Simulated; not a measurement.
# Ge8Sm4Li4, PBE: a self-consistent calculation at fixed positions

Program: an electronic-structure code (development build), plane waves with its own PAW datasets. The cell is disordered. It was generated, and needn't be a real material.

## Input

Lengths are in Å, energies in eV and positions fractional. Keys for the starting density, mixing and convergence are left out.

```yaml
crystal:
  lattice:
    - [8.371999, -0.200388, -1.919696]
    - [-0.196354, 5.961369, 0.133127]
    - [1.811237, 0.331733, 5.997526]
  atoms:
    - { symbol: Ge, position: [0.306575, 0.091863, 0.672054] }
    - { symbol: Ge, position: [0.64548, 0.815554, 0.517082] }
    - { symbol: Ge, position: [0.340048, 0.822359, 0.408272] }
    - { symbol: Ge, position: [0.547331, 0.63339, 0.233066] }
    - { symbol: Ge, position: [0.166953, 0.870975, 0.129192] }
    - { symbol: Ge, position: [0.942206, 0.091701, 0.217611] }
    - { symbol: Ge, position: [0.70446, 0.543627, 0.935832] }
    - { symbol: Ge, position: [0.059539, 0.112974, 0.856415] }
    - { symbol: Sm, position: [0.397865, 0.677621, 0.840807] }
    - { symbol: Sm, position: [0.68336, 0.288545, 0.572809] }
    - { symbol: Sm, position: [0.086096, 0.481629, 0.52977] }
    - { symbol: Sm, position: [0.616043, 0.093465, 0.096913] }
    - { symbol: Li, position: [0.827282, 0.898409, 0.781536] }
    - { symbol: Li, position: [0.299702, 0.233505, 0.019961] }
    - { symbol: Li, position: [0.385984, 0.31895, 0.366559] }
    - { symbol: Li, position: [0.973282, 0.593864, 0.028137] }
kpoints:
  mp_grid: { grid: [2, 3, 3], shift: [0.0, 0.0, 0.5] }
magnetization:
  spin_polarized: false
scf:
  occupations: { method: fermi_dirac }
  lower_state_search: "off"
hamiltonian:
  pseudopotentials: { kind: paw }
  xc: pbe
basis:
  ecutwfc: 420
```

## Result

- Free energy: -68138.8245 eV per cell, -4258.6765 eV per atom (its zero depends on the PAW datasets)
- Energy extrapolated to zero smearing: -68137.2783 eV per cell
- Valence electrons: 188
- k-points at the start of the run: 10
- Spin: not polarised

Electrons near each atom are the smooth valence density's integral over a sphere (radii in Å: Ge 1.40, Sm 1.40, Li 1.40). The spheres may overlap, only waves up to 11 Å⁻¹ are summed, and the values aren't ionic charges.

| Atom | Electrons |
|---|---|
| Ge 1 | 13.22 |
| Ge 2 | 13.12 |
| Ge 3 | 13.26 |
| Ge 4 | 13.41 |
| Ge 5 | 13.26 |
| Ge 6 | 12.95 |
| Ge 7 | 13.18 |
| Ge 8 | 13.24 |
| Sm 9 | 13.87 |
| Sm 10 | 13.79 |
| Sm 11 | 13.70 |
| Sm 12 | 13.84 |
| Li 13 | 3.09 |
| Li 14 | 3.07 |
| Li 15 | 3.15 |
| Li 16 | 2.82 |

Long-wave Fourier components of the smooth valence density, as its integral over the cell times exp(-iG·r), in electrons:

| h k l | d, Å | Re | Im |
|---|---|---|---|
| 1 0 0 | 8.555 | -19.9 | -2.83 |
| 0 0 1 | 6.245 | -0.11 | -1.61 |
| 0 1 0 | 5.941 | 17.2 | 10.9 |
| 1 0 1 | 5.223 | 14.1 | 6.21 |
| 1 -1 0 | 5.035 | -1.04 | 9.64 |
| 1 0 -1 | 4.882 | 1.87 | 3.51 |
| 1 1 0 | 4.738 | 22.1 | -39.1 |
| 0 1 1 | 4.461 | 19.8 | -9.34 |
| 2 0 0 | 4.277 | -3.89 | -28.7 |
| 0 1 -1 | 4.163 | -6.70 | 8.52 |
| 1 1 1 | 3.958 | 30.1 | -23.8 |
| 1 -1 -1 | 3.953 | 11.9 | -17.3 |
| 1 -1 1 | 3.888 | 28.6 | -6.76 |
| 2 0 1 | 3.651 | 3.08 | -20.0 |

This state isn't known to be the ground state.
